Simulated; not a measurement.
# Pd2I4O8, PBEsol: a self-consistent calculation at fixed positions

Program: an electronic-structure code (development build), plane waves with its own PAW datasets. The cell is a known structure type with other elements put in, at an estimated volume. It was generated, and needn't be a real material.

## Input

Lengths are in Å, energies in eV and positions fractional. Keys for the starting density, mixing and convergence are left out.

```yaml
crystal:
  lattice:
    - [0.0, 4.863694, 4.863694]
    - [4.863694, 0.0, 4.863694]
    - [4.863694, 4.863694, 0.0]
  atoms:
    - { symbol: Pd, position: [0.125, 0.125, 0.125] }
    - { symbol: Pd, position: [0.875, 0.875, 0.875] }
    - { symbol: I, position: [0.5, 0.5, 0.5] }
    - { symbol: I, position: [0.0, 0.5, 0.5] }
    - { symbol: I, position: [0.5, 0.5, 0.0] }
    - { symbol: I, position: [0.5, 0.0, 0.5] }
    - { symbol: O, position: [0.2416, 0.2416, 0.2416] }
    - { symbol: O, position: [0.2248, 0.7584, 0.7584] }
    - { symbol: O, position: [0.2416, 0.2416, 0.7752] }
    - { symbol: O, position: [0.7584, 0.2248, 0.7584] }
    - { symbol: O, position: [0.7752, 0.2416, 0.2416] }
    - { symbol: O, position: [0.7584, 0.7584, 0.7584] }
    - { symbol: O, position: [0.2416, 0.7752, 0.2416] }
    - { symbol: O, position: [0.7584, 0.7584, 0.2248] }
kpoints:
  mp_grid: { grid: [3, 3, 3], shift: [0.0, 0.0, 0.0] }
magnetization:
  spin_polarized: false
scf:
  occupations: { method: methfessel_paxton, width: 0.2706 }
  lower_state_search: "off"
hamiltonian:
  pseudopotentials: { kind: paw }
  xc: pbesol
total_charge: -1
basis:
  ecutwfc: 420
```

## Result

- Free energy: -47994.1982 eV per cell, -3428.1570 eV per atom (its zero depends on the PAW datasets)
- Energy extrapolated to zero smearing: -47994.2134 eV per cell
- Valence electrons: 153
- k-points at the start of the run: 4
- Spin: not polarised

Electrons near each atom are the smooth valence density's integral over a sphere (radii in Å: Pd 1.40, I 1.40, O 0.95). The spheres may overlap, only waves up to 11 Å⁻¹ are summed, and the values aren't ionic charges.

| Atom | Electrons |
|---|---|
| Pd 1 | 17.70 |
| Pd 2 | 17.70 |
| I 3 | 14.87 |
| I 4 | 14.87 |
| I 5 | 14.87 |
| I 6 | 14.87 |
| O 7 | 5.48 |
| O 8 | 5.48 |
| O 9 | 5.48 |
| O 10 | 5.48 |
| O 11 | 5.48 |
| O 12 | 5.48 |
| O 13 | 5.48 |
| O 14 | 5.48 |

Long-wave Fourier components of the smooth valence density, as its integral over the cell times exp(-iG·r), in electrons:

| h k l | d, Å | Re | Im |
|---|---|---|---|
| 0 0 1 | 5.616 | -2.87 | 0.00 |
| 0 1 0 | 5.616 | -2.87 | 0.00 |
| 1 0 0 | 5.616 | -2.87 | 0.00 |
| 1 1 1 | 5.616 | 2.87 | 0.00 |
| 0 1 -1 | 3.439 | 25.7 | 0.00 |
| 1 0 -1 | 3.439 | 25.7 | 0.00 |
| 1 1 2 | 3.439 | -25.7 | 0.00 |
| 1 2 1 | 3.439 | -25.7 | 0.00 |
| 1 -1 0 | 3.439 | 25.7 | 0.00 |
| 2 1 1 | 3.439 | -25.7 | 0.00 |
| 0 1 2 | 2.933 | -36.4 | 0.00 |
| 0 2 1 | 2.933 | -36.4 | 0.00 |
| 1 0 2 | 2.933 | -36.4 | 0.00 |
| 1 1 -1 | 2.933 | 36.4 | 0.00 |

This state isn't known to be the ground state.
